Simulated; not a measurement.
# Ba2Cs2In2Se6, r2SCAN: a self-consistent calculation at fixed positions

Program: an electronic-structure code (development build), plane waves with its own PAW datasets. The cell is a known structure type with other elements put in, then strained and with its atoms displaced. It was generated, and needn't be a real material.

## Input

Lengths are in Å, energies in eV and positions fractional. Keys for the starting density, mixing and convergence are left out.

```yaml
crystal:
  lattice:
    - [4.370927, 0.008243, -0.006027]
    - [2.170337, -7.967485, 0.010102]
    - [0.015702, 0.018621, -11.401291]
  atoms:
    - { symbol: Ba, position: [0.046512, 0.073771, 0.013561] }
    - { symbol: Ba, position: [0.966458, 0.998233, 0.508559] }
    - { symbol: Cs, position: [0.771172, 0.530679, 0.74082] }
    - { symbol: Cs, position: [0.285841, 0.453656, 0.254685] }
    - { symbol: In, position: [0.470064, 0.058339, 0.760639] }
    - { symbol: In, position: [0.441835, 0.911201, 0.261473] }
    - { symbol: Se, position: [0.372839, 0.267514, 0.922867] }
    - { symbol: Se, position: [0.709322, 0.733656, 0.455485] }
    - { symbol: Se, position: [0.666003, 0.758685, 0.044175] }
    - { symbol: Se, position: [0.331382, 0.242909, 0.527277] }
    - { symbol: Se, position: [0.155035, 0.868265, 0.77477] }
    - { symbol: Se, position: [0.981959, 0.126625, 0.246396] }
kpoints:
  mp_grid: { grid: [4, 3, 2], shift: [0.5, 0.5, 0.5] }
magnetization:
  spin_polarized: false
scf:
  occupations: { method: fermi_dirac }
  lower_state_search: "off"
hamiltonian:
  pseudopotentials: { kind: paw }
  xc: r2scan
basis:
  ecutwfc: 500
```

## Result

- Free energy: -67405.4069 eV per cell, -5617.1172 eV per atom (its zero depends on the PAW datasets)
- Energy extrapolated to zero smearing: -67405.4052 eV per cell
- Valence electrons: 160
- k-points at the start of the run: 12
- Spin: not polarised

Electrons near each atom are the smooth valence density's integral over a sphere (radii in Å: Ba 1.40, Cs 1.40, In 1.40, Se 1.40). The spheres may overlap, only waves up to 11 Å⁻¹ are summed, and the values aren't ionic charges.

| Atom | Electrons |
|---|---|
| Ba 1 | 7.63 |
| Ba 2 | 7.52 |
| Cs 3 | 6.70 |
| Cs 4 | 6.68 |
| In 5 | 11.53 |
| In 6 | 11.46 |
| Se 7 | 15.26 |
| Se 8 | 15.05 |
| Se 9 | 14.91 |
| Se 10 | 15.04 |
| Se 11 | 15.18 |
| Se 12 | 15.35 |

Long-wave Fourier components of the smooth valence density, as its integral over the cell times exp(-iG·r), in electrons:

| h k l | d, Å | Re | Im |
|---|---|---|---|
| 0 0 1 | 11.401 | 0.38 | 0.86 |
| 0 1 0 | 7.971 | 41.2 | -1.94 |
| 0 1 -1 | 6.543 | -1.01 | -0.73 |
| 0 1 1 | 6.523 | 4.47 | -1.30 |
| 0 0 2 | 5.701 | -1.48 | 11.4 |
| 0 1 -2 | 4.644 | -17.1 | -1.93 |
| 0 1 2 | 4.630 | -11.9 | -0.07 |
| 1 0 0 | 4.219 | -13.0 | -11.8 |
| 1 1 0 | 4.211 | -28.2 | -13.0 |
| 0 2 0 | 3.986 | -24.3 | -0.84 |
| 1 0 1 | 3.962 | 10.3 | -9.84 |
| 1 1 1 | 3.953 | -9.46 | -3.99 |
| 1 0 -1 | 3.953 | -17.1 | 4.57 |
| 1 1 -1 | 3.948 | 20.3 | -1.20 |

This state isn't known to be the ground state.
